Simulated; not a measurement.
# Pd8Sb7Se8, a composed functional: a self-consistent calculation at fixed positions

Program: an electronic-structure code (development build), plane waves with its own PAW datasets. The cell is a crystal's, with a point defect. It was generated, and needn't be a real material.

## Input

Lengths are in Å, energies in eV and positions fractional. Keys for the starting density, mixing and convergence are left out.

```yaml
crystal:
  lattice:
    - [6.268559, 0.022943, -6.263591]
    - [-0.005015, 6.263361, -0.027959]
    - [6.310716, -0.032974, 6.305748]
  atoms:
    - { symbol: Pd, position: [0.001352, 0.002325, 0.992541] }
    - { symbol: Pd, position: [0.493207, 0.998495, 0.489373] }
    - { symbol: Pd, position: [0.007582, 0.99821, 0.501029] }
    - { symbol: Pd, position: [0.491682, 0.009292, 0.002163] }
    - { symbol: Pd, position: [0.249139, 0.50944, 0.241709] }
    - { symbol: Pd, position: [0.738564, 0.4945, 0.751095] }
    - { symbol: Pd, position: [0.25424, 0.499943, 0.763417] }
    - { symbol: Pd, position: [0.758293, 0.494533, 0.251917] }
    - { symbol: Sb, position: [0.994828, 0.610029, 0.622593] }
    - { symbol: Sb, position: [0.495129, 0.625122, 0.129242] }
    - { symbol: Sb, position: [0.382931, 0.381468, 0.512508] }
    - { symbol: Sb, position: [0.872701, 0.368414, 0.00098] }
    - { symbol: Sb, position: [0.867271, 0.881593, 0.255909] }
    - { symbol: Sb, position: [0.248717, 0.103194, 0.129707] }
    - { symbol: Sb, position: [0.748431, 0.138639, 0.633673] }
    - { symbol: Se, position: [0.004368, 0.388327, 0.384934] }
    - { symbol: Se, position: [0.501992, 0.394458, 0.882729] }
    - { symbol: Se, position: [0.121097, 0.631644, 0.999832] }
    - { symbol: Se, position: [0.627954, 0.61581, 0.496843] }
    - { symbol: Se, position: [0.130187, 0.108088, 0.740107] }
    - { symbol: Se, position: [0.634542, 0.119875, 0.249821] }
    - { symbol: Se, position: [0.252931, 0.870124, 0.366784] }
    - { symbol: Se, position: [0.743557, 0.894382, 0.858178] }
kpoints:
  mp_grid: { grid: [2, 3, 2], shift: [0.0, 0.0, 0.0] }
magnetization:
  spin_polarized: false
scf:
  occupations: { method: gaussian, width: 0.0998 }
  lower_state_search: "off"
hamiltonian:
  pseudopotentials: { kind: paw }
  xc: { exchange: { rpbe: 0.18, b88: 0.82 }, correlation: pbe }
basis:
  ecutwfc: 420
```

## Result

- Free energy: -145272.3637 eV per cell, -6316.1897 eV per atom (its zero depends on the PAW datasets)
- Energy extrapolated to zero smearing: -145272.3347 eV per cell
- Valence electrons: 377
- k-points at the start of the run: 8
- Spin: not polarised

Electrons near each atom are the smooth valence density's integral over a sphere (radii in Å: Pd 1.40, Sb 1.40, Se 1.40). The spheres may overlap, only waves up to 11 Å⁻¹ are summed, and the values aren't ionic charges.

| Atom | Electrons |
|---|---|
| Pd 1 | 17.46 |
| Pd 2 | 17.33 |
| Pd 3 | 17.45 |
| Pd 4 | 17.35 |
| Pd 5 | 17.47 |
| Pd 6 | 17.57 |
| Pd 7 | 17.33 |
| Pd 8 | 17.50 |
| Sb 9 | 13.12 |
| Sb 10 | 13.15 |
| Sb 11 | 13.10 |
| Sb 12 | 13.12 |
| Sb 13 | 13.17 |
| Sb 14 | 13.19 |
| Sb 15 | 13.19 |
| Se 16 | 15.10 |
| Se 17 | 15.09 |
| Se 18 | 15.05 |
| Se 19 | 15.05 |
| Se 20 | 14.93 |
| Se 21 | 15.08 |
| Se 22 | 15.12 |
| Se 23 | 15.06 |

Long-wave Fourier components of the smooth valence density, as its integral over the cell times exp(-iG·r), in electrons:

| h k l | d, Å | Re | Im |
|---|---|---|---|
| 0 0 1 | 8.921 | -0.06 | -13.1 |
| 1 0 0 | 8.861 | 7.85 | 8.76 |
| 1 0 1 | 6.290 | -11.8 | 5.68 |
| 1 0 -1 | 6.284 | 8.35 | -11.4 |
| 0 1 0 | 6.263 | -8.97 | -8.37 |
| 0 1 -1 | 5.144 | -11.0 | 9.10 |
| 1 1 0 | 5.127 | 8.69 | 8.43 |
| 0 1 1 | 5.108 | 13.3 | -9.81 |
| 1 -1 0 | 5.102 | 6.24 | -2.84 |
| 0 0 2 | 4.460 | 7.98 | 8.59 |
| 1 1 -1 | 4.456 | 16.4 | 6.55 |
| 1 -1 1 | 4.441 | -1.94 | 26.5 |
| 1 1 1 | 4.435 | -6.85 | 13.4 |
| 2 0 0 | 4.431 | -2.50 | -17.8 |

This state isn't known to be the ground state.
